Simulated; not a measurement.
# GeAuSc, r2SCAN: a self-consistent calculation at fixed positions

Program: an electronic-structure code (development build), plane waves with its own PAW datasets. The cell is a known structure type with other elements put in, at an estimated volume. It was generated, and needn't be a real material.

## Input

Lengths are in Å, energies in eV and positions fractional. Keys for the starting density, mixing and convergence are left out.

```yaml
crystal:
  lattice:
    - [0.0, 3.07754, 3.07754]
    - [3.07754, 0.0, 3.07754]
    - [3.07754, 3.07754, 0.0]
  atoms:
    - { symbol: Ge, position: [0.0, 0.0, 0.0] }
    - { symbol: Au, position: [0.75, 0.75, 0.75] }
    - { symbol: Sc, position: [0.5, 0.5, 0.5] }
kpoints:
  mp_grid: { grid: [5, 5, 5], shift: [0.0, 0.0, 0.0] }
magnetization:
  spin_polarized: false
scf:
  occupations: { method: gaussian, width: 0.0981 }
  lower_state_search: "off"
hamiltonian:
  pseudopotentials: { kind: paw }
  xc: r2scan
basis:
  ecutwfc: 500
```

## Result

- Free energy: -19609.2953 eV per cell, -6536.4318 eV per atom (its zero depends on the PAW datasets)
- Energy extrapolated to zero smearing: -19609.2953 eV per cell
- Valence electrons: 44
- k-points at the start of the run: 10
- Spin: not polarised

Electrons near each atom are the smooth valence density's integral over a sphere (radii in Å: Ge 1.40, Au 1.40, Sc 1.40). The spheres may overlap, only waves up to 11 Å⁻¹ are summed, and the values aren't ionic charges.

| Atom | Electrons |
|---|---|
| Ge 1 | 13.12 |
| Au 2 | 18.17 |
| Sc 3 | 9.67 |

Long-wave Fourier components of the smooth valence density, as the integral over the cell of the density times exp(-iG·r), in electrons:

| h k l | d, Å | Re | Im |
|---|---|---|---|
| 0 0 1 | 3.554 | 3.42 | 13.4 |
| 0 1 0 | 3.554 | 3.42 | 13.4 |
| 1 0 0 | 3.554 | 3.42 | 13.4 |
| 1 1 1 | 3.554 | 3.42 | -13.4 |
| 0 1 1 | 3.078 | 4.29 | 0.00 |
| 1 0 1 | 3.078 | 4.29 | 0.00 |
| 1 1 0 | 3.078 | 4.29 | 0.00 |
| 0 1 -1 | 2.176 | 20.3 | 0.00 |
| 1 0 -1 | 2.176 | 20.3 | 0.00 |
| 1 1 2 | 2.176 | 20.3 | 0.00 |
| 1 2 1 | 2.176 | 20.3 | 0.00 |
| 1 -1 0 | 2.176 | 20.3 | 0.00 |
| 2 1 1 | 2.176 | 20.3 | 0.00 |
| 0 1 2 | 1.856 | 3.18 | -6.01 |

This state isn't known to be the ground state.
